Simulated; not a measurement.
# Ge4O8, r2SCAN with spin-orbit coupling: a self-consistent calculation at fixed positions

Program: an electronic-structure code (development build), plane waves with its own PAW datasets. The cell is strained, with displaced atoms. It was generated, and needn't be a real material.

## Input

Lengths are in Å, energies in eV and positions fractional. Keys for the starting density, mixing and convergence are left out.

```yaml
crystal:
  lattice:
    - [4.322084, 0.007473, -0.020689]
    - [0.007473, 4.303636, 0.002845]
    - [-0.020689, 0.002845, 4.322666]
  atoms:
    - { symbol: Ge, position: [0.008557, 0.975609, 0.027561] }
    - { symbol: Ge, position: [0.509381, 0.994961, 0.485225] }
    - { symbol: Ge, position: [0.475587, 0.484987, 0.003593] }
    - { symbol: Ge, position: [0.978051, 0.505988, 0.496131] }
    - { symbol: O, position: [0.337391, 0.354584, 0.338389] }
    - { symbol: O, position: [0.14762, 0.645451, 0.830905] }
    - { symbol: O, position: [0.855213, 0.152203, 0.667681] }
    - { symbol: O, position: [0.648589, 0.842131, 0.14984] }
    - { symbol: O, position: [0.634534, 0.657111, 0.647789] }
    - { symbol: O, position: [0.853505, 0.361547, 0.130763] }
    - { symbol: O, position: [0.170437, 0.844242, 0.368101] }
    - { symbol: O, position: [0.363979, 0.135637, 0.820452] }
kpoints:
  mp_grid: { grid: [4, 4, 4], shift: [0.0, 0.0, 0.5] }
magnetization:
  noncollinear: true
  spin_orbit: true
scf:
  occupations: { method: fermi_dirac, width: 0.0685 }
hamiltonian:
  pseudopotentials: { kind: paw_fr }
  xc: r2scan
basis:
  ecutwfc: 500
```

## Result

- Free energy: -21738.3883 eV per cell, -1811.5324 eV per atom (its zero depends on the PAW datasets)
- Energy extrapolated to zero smearing: -21738.3883 eV per cell
- Valence electrons: 104
- k-points at the start of the run: 32
- Spin: spinor wavefunctions, with every site's spin moment under 0.01 μB

Electrons near each atom are the smooth valence density's integral over a sphere (radii in Å: Ge 1.40, O 0.95). The spheres may overlap, only waves up to 11 Å⁻¹ are summed, and the values aren't ionic charges.

| Atom | Electrons |
|---|---|
| Ge 1 | 15.88 |
| Ge 2 | 17.07 |
| Ge 3 | 16.40 |
| Ge 4 | 16.36 |
| O 5 | 6.16 |
| O 6 | 6.21 |
| O 7 | 6.08 |
| O 8 | 6.17 |
| O 9 | 6.17 |
| O 10 | 6.08 |
| O 11 | 6.25 |
| O 12 | 6.15 |

Long-wave Fourier components of the smooth valence density, as the integral over the cell of the density times exp(-iG·r), in electrons:

| h k l | d, Å | Re | Im |
|---|---|---|---|
| 0 0 1 | 4.322 | -0.74 | -1.71 |
| 1 0 0 | 4.322 | -0.73 | -0.87 |
| 0 1 0 | 4.304 | -0.48 | 2.25 |
| 1 0 -1 | 3.071 | 0.78 | -1.08 |
| 1 1 0 | 3.055 | -0.93 | 1.49 |
| 0 1 1 | 3.052 | -0.17 | -1.93 |
| 0 1 -1 | 3.048 | -1.51 | -0.21 |
| 1 -1 0 | 3.044 | -1.32 | -1.17 |
| 1 0 1 | 3.042 | 0.28 | -2.09 |
| 1 1 -1 | 2.502 | 27.5 | 3.26 |
| 1 -1 -1 | 2.498 | 27.3 | 1.52 |
| 1 1 1 | 2.488 | 27.4 | 3.53 |
| 1 -1 1 | 2.480 | 27.4 | -1.90 |
| 0 0 2 | 2.161 | 20.6 | -2.01 |

This state isn't known to be the ground state.
